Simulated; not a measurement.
# Mn2Cr4S8, PBE +U: a self-consistent calculation at fixed positions

Program: an electronic-structure code (development build), plane waves with its own PAW datasets. The cell is a slab in vacuum. It was generated, and needn't be a real material. It carries a charge of -2 e.

## Input

Lengths are in Å, energies in eV and positions fractional. Keys for the starting density, mixing and convergence are left out.

```yaml
crystal:
  lattice:
    - [7.281633, 0.0, 0.0]
    - [3.630404, -6.219554, 0.0]
    - [0.0, 0.0, 15.579546]
  atoms:
    - { symbol: Mn, position: [0.068044, 0.101389, 0.105444], spin: 4.5 }
    - { symbol: Mn, position: [0.384566, 0.433252, 0.198883], spin: 4.5 }
    - { symbol: Cr, position: [0.865609, 0.941816, 0.332566], spin: 3.0 }
    - { symbol: Cr, position: [0.734464, 0.754765, 0.14722], spin: 3.0 }
    - { symbol: Cr, position: [0.378124, 0.921902, 0.332417], spin: 3.0 }
    - { symbol: Cr, position: [0.883643, 0.435787, 0.332214], spin: 3.0 }
    - { symbol: S, position: [0.565702, 0.609317, 0.240371] }
    - { symbol: S, position: [0.046159, 0.095692, 0.253166] }
    - { symbol: S, position: [0.025211, 0.596622, 0.24708] }
    - { symbol: S, position: [0.89223, 0.457333, 0.049803] }
    - { symbol: S, position: [0.401926, 0.450442, 0.040463] }
    - { symbol: S, position: [0.902315, 0.910818, 0.043357] }
    - { symbol: S, position: [0.571414, 0.068058, 0.249258] }
    - { symbol: S, position: [0.445361, 0.908851, 0.04567] }
kpoints:
  mp_grid: { grid: [3, 3, 1], shift: [0.5, 0.0, 0.0] }
magnetization:
  spin_polarized: true
scf:
  occupations: { method: fermi_dirac }
  lower_state_search: "off"
hamiltonian:
  pseudopotentials: { kind: paw }
  xc: pbe
  hubbard:
    projectors: atomic
    sites:
      - { species: Cr, l: d, u_eff: 1.45 }
      - { species: Mn, l: d, u_eff: 1.12 }
total_charge: -2
basis:
  ecutwfc: 420
```

## Result

- Free energy: -28517.2252 eV per cell, -2036.9447 eV per atom (its zero depends on the PAW datasets)
- Energy extrapolated to zero smearing: -28517.1052 eV per cell
- Valence electrons: 136
- k-points at the start of the run: 5
- Spin: collinear
- Total spin moment of the cell: about 23.8 μB

Electrons near each atom are the smooth valence density's integral over a sphere (radii in Å: Mn 1.40, Cr 1.40, S 1.32). The spheres may overlap, only waves up to 11 Å⁻¹ are summed, and the values aren't ionic charges. The spin moments are the program's own, from other spheres that don't overlap.

| Atom | Electrons | Spin moment, μB |
|---|---|---|
| Mn 1 | 14.14 | 3.81 |
| Mn 2 | 14.16 | 3.95 |
| Cr 3 | 13.11 | 3.44 |
| Cr 4 | 13.27 | 2.85 |
| Cr 5 | 13.02 | 3.65 |
| Cr 6 | 13.09 | 3.50 |
| S 7 | 5.47 | -0.08 |
| S 8 | 5.47 | -0.15 |
| S 9 | 5.50 | -0.07 |
| S 10 | 5.21 | -0.30 |
| S 11 | 5.00 | -0.53 |
| S 12 | 5.12 | -0.35 |
| S 13 | 5.49 | -0.07 |
| S 14 | 5.14 | -0.35 |

Long-wave Fourier components of the smooth valence density, as the integral over the cell of the density times exp(-iG·r), in electrons:

| h k l | d, Å | Re | Im |
|---|---|---|---|
| 0 0 1 | 15.579 | 27.3 | -100 |
| 0 0 2 | 7.790 | -33.9 | -12.7 |
| 1 0 0 | 6.289 | 9.34 | 10.4 |
| 1 1 0 | 6.279 | -7.53 | -12.3 |
| 0 1 0 | 6.220 | 9.60 | 8.09 |
| 1 0 1 | 5.832 | 8.49 | -7.67 |
| 1 0 -1 | 5.832 | -7.84 | 2.27 |
| 1 1 1 | 5.824 | -6.50 | 6.88 |
| 1 1 -1 | 5.824 | 8.13 | -6.13 |
| 0 1 1 | 5.776 | 4.05 | -5.79 |
| 0 1 -1 | 5.776 | -8.34 | 4.68 |
| 0 0 3 | 5.193 | 20.5 | -3.29 |
| 1 0 2 | 4.893 | 0.13 | 0.29 |
| 1 0 -2 | 4.893 | 10.3 | -6.03 |

This state isn't known to be the ground state.
